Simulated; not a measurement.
# Al4C3, r2SCAN: a self-consistent calculation at fixed positions

Program: an electronic-structure code (development build), plane waves with its own PAW datasets. The cell is strained, with displaced atoms. It was generated, and needn't be a real material.

## Input

Lengths are in Å, energies in eV and positions fractional. Keys for the starting density, mixing and convergence are left out.

```yaml
crystal:
  lattice:
    - [0.022973, -1.746886, 2.976154]
    - [0.634787, -1.599994, -2.962967]
    - [8.586093, -0.004934, 0.065397]
  atoms:
    - { symbol: Al, position: [0.341831, 0.593523, 0.121987] }
    - { symbol: C, position: [0.193715, 0.426206, 0.339126] }
    - { symbol: Al, position: [0.85667, 0.712887, 0.383974] }
    - { symbol: Al, position: [0.728374, 0.462888, 0.901166] }
    - { symbol: C, position: [0.705613, 0.558601, 0.64586] }
    - { symbol: C, position: [0.965047, 0.032315, 0.999917] }
    - { symbol: Al, position: [0.17316, 0.32899, 0.603162] }
kpoints:
  mp_grid: { grid: [6, 6, 2], shift: [0.5, 0.5, 0.5] }
magnetization:
  spin_polarized: false
scf:
  occupations: { method: fermi_dirac }
  lower_state_search: "off"
hamiltonian:
  pseudopotentials: { kind: paw }
  xc: r2scan
basis:
  ecutwfc: 500
```

## Result

- Free energy: -2915.9827 eV per cell, -416.5690 eV per atom (its zero depends on the PAW datasets)
- Energy extrapolated to zero smearing: -2915.9796 eV per cell
- Valence electrons: 24
- k-points at the start of the run: 36
- Spin: not polarised

Electrons near each atom are the smooth valence density's integral over a sphere (radii in Å: Al 1.40, C 1.06). The spheres may overlap, only waves up to 11 Å⁻¹ are summed, and the values aren't ionic charges.

| Atom | Electrons |
|---|---|
| Al 1 | 2.81 |
| C 2 | 4.13 |
| Al 3 | 2.82 |
| Al 4 | 2.45 |
| C 5 | 4.04 |
| C 6 | 3.90 |
| Al 7 | 3.07 |

Long-wave Fourier components of the smooth valence density, as its integral over the cell times exp(-iG·r), in electrons:

| h k l | d, Å | Re | Im |
|---|---|---|---|
| 0 0 1 | 8.383 | -0.70 | -0.60 |
| 0 0 2 | 4.192 | 1.70 | -0.29 |
| 1 -1 0 | 2.972 | 4.65 | 1.65 |
| 1 0 0 | 2.950 | 2.73 | 0.67 |
| 0 1 1 | 2.926 | 3.79 | -0.34 |
| 1 0 1 | 2.897 | -2.09 | -0.79 |
| 1 -1 -1 | 2.892 | -3.02 | -0.07 |
| 0 1 0 | 2.882 | -3.14 | -0.54 |
| 0 0 3 | 2.795 | 6.98 | 0.84 |
| 1 -1 1 | 2.718 | 4.30 | 1.65 |
| 1 0 -1 | 2.681 | 5.35 | 1.60 |
| 0 1 2 | 2.657 | 4.78 | 0.02 |
| 1 0 2 | 2.566 | 4.97 | 2.32 |
| 0 1 -1 | 2.561 | 5.12 | -0.40 |

This state isn't known to be the ground state.
